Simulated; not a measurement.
# P2La2, r2SCANh: a self-consistent calculation at fixed positions

Program: an electronic-structure code (development build), plane waves with its own PAW datasets. The cell is strained, with displaced atoms. It was generated, and needn't be a real material.

## Input

Lengths are in Å, energies in eV and positions fractional. Keys for the starting density, mixing and convergence are left out.

```yaml
crystal:
  lattice:
    - [-3.020241, -0.00713, 3.002323]
    - [3.030287, 0.002978, 3.01237]
    - [0.010107, 6.028781, -0.004152]
  atoms:
    - { symbol: P, position: [0.023896, 0.965099, 0.508652] }
    - { symbol: P, position: [0.499782, 0.521908, 0.019259] }
    - { symbol: La, position: [0.013123, 0.015675, 0.988272] }
    - { symbol: La, position: [0.488546, 0.511592, 0.481507] }
kpoints:
  mp_grid: { grid: [3, 3, 2], shift: [0, 0, 0] }
magnetization:
  spin_polarized: false
scf:
  occupations: { method: fermi_dirac }
hamiltonian:
  pseudopotentials: { kind: paw }
  xc: r2scanh
basis:
  ecutwfc: 500
```

## Result

The hybrid ran on the mesh above. Its free energy and density were then corrected to a 4×4×3 mesh, by adding the change that an r2SCAN run showed between the two meshes.

- Free energy: -14054.5702 eV per cell, -3513.6425 eV per atom (its zero depends on the PAW datasets)
- Valence electrons: 32
- k-points at the start of the run: 10
- Spin: not polarised

Electrons near each atom are the smooth valence density's integral over a sphere (radii in Å: P 1.39, La 1.40). The spheres may overlap, only waves up to 11 Å⁻¹ are summed, and the values aren't ionic charges.

| Atom | Electrons |
|---|---|
| P 1 | 4.61 |
| P 2 | 4.61 |
| La 3 | 8.14 |
| La 4 | 8.18 |

Long-wave Fourier components of the smooth valence density, as its integral over the cell times exp(-iG·r), in electrons:

| h k l | d, Å | Re | Im |
|---|---|---|---|
| 0 0 1 | 6.029 | -0.01 | -0.63 |
| 0 1 0 | 4.273 | -0.08 | 1.03 |
| 1 0 0 | 4.258 | -0.06 | -1.49 |
| 0 1 1 | 3.488 | 5.09 | 0.34 |
| 1 0 -1 | 3.484 | 4.94 | -1.08 |
| 0 1 -1 | 3.484 | 4.90 | -2.47 |
| 1 0 1 | 3.473 | 4.94 | 1.72 |
| 1 -1 0 | 3.025 | 11.7 | 0.18 |
| 0 0 2 | 3.014 | 11.6 | 0.77 |
| 1 1 0 | 3.007 | 11.7 | -0.83 |
| 1 -1 -1 | 2.708 | 0.04 | 0.56 |
| 1 -1 1 | 2.700 | 0.24 | 0.09 |
| 1 1 -1 | 2.693 | -0.09 | -0.62 |
| 1 1 1 | 2.690 | -0.05 | -1.08 |

This state isn't known to be the ground state.
